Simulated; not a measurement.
# AuMnSb, PBE: a self-consistent calculation at fixed positions

Program: an electronic-structure code (development build), plane waves with its own PAW datasets. The cell is disordered. It was generated, and needn't be a real material.

## Input

Lengths are in Å, energies in eV and positions fractional. Keys for the starting density, mixing and convergence are left out.

```yaml
crystal:
  lattice:
    - [3.97137, -0.019346, 0.452557]
    - [-0.063037, 4.511519, 0.150987]
    - [-0.128368, -0.042355, 3.991514]
  atoms:
    - { symbol: Au, position: [0.661379, 0.193576, 0.638852] }
    - { symbol: Mn, position: [0.168804, 0.653942, 0.649731] }
    - { symbol: Sb, position: [0.673955, 0.732758, 0.150573] }
kpoints:
  mp_grid: { grid: [5, 4, 5], shift: [0.0, 0.5, 0.0] }
magnetization:
  spin_polarized: false
scf:
  occupations: { method: fermi_dirac }
  lower_state_search: "off"
hamiltonian:
  pseudopotentials: { kind: paw }
  xc: pbe
basis:
  ecutwfc: 420
```

## Result

- Free energy: -23530.4051 eV per cell, -7843.4684 eV per atom (its zero depends on the PAW datasets)
- Energy extrapolated to zero smearing: -23530.2830 eV per cell
- Valence electrons: 49
- k-points at the start of the run: 50
- Spin: not polarised

Electrons near each atom are the smooth valence density's integral over a sphere (radii in Å: Au 1.40, Mn 1.40, Sb 1.40). The spheres may overlap, only waves up to 11 Å⁻¹ are summed, and the values aren't ionic charges.

| Atom | Electrons |
|---|---|
| Au 1 | 17.73 |
| Mn 2 | 14.10 |
| Sb 3 | 13.03 |

Long-wave Fourier components of the smooth valence density, as its integral over the cell times exp(-iG·r), in electrons:

| h k l | d, Å | Re | Im |
|---|---|---|---|
| 0 1 0 | 4.513 | -3.07 | 7.46 |
| 1 0 0 | 3.983 | -6.60 | 11.2 |
| 0 0 1 | 3.979 | -9.92 | 11.8 |
| 0 1 1 | 3.022 | 8.97 | 6.34 |
| 1 -1 0 | 3.012 | -13.5 | 1.79 |
| 1 1 0 | 2.962 | 4.32 | 13.5 |
| 0 1 -1 | 2.949 | -8.14 | 7.89 |
| 1 0 1 | 2.938 | 4.61 | 6.10 |
| 1 0 -1 | 2.707 | -6.97 | 0.83 |
| 1 1 1 | 2.468 | -25.4 | 0.68 |
| 1 -1 1 | 2.456 | 18.2 | -17.7 |
| 1 -1 -1 | 2.351 | 11.8 | 21.2 |
| 1 1 -1 | 2.293 | 5.53 | -22.8 |
| 0 2 0 | 2.256 | -16.1 | -14.9 |

This state isn't known to be the ground state.
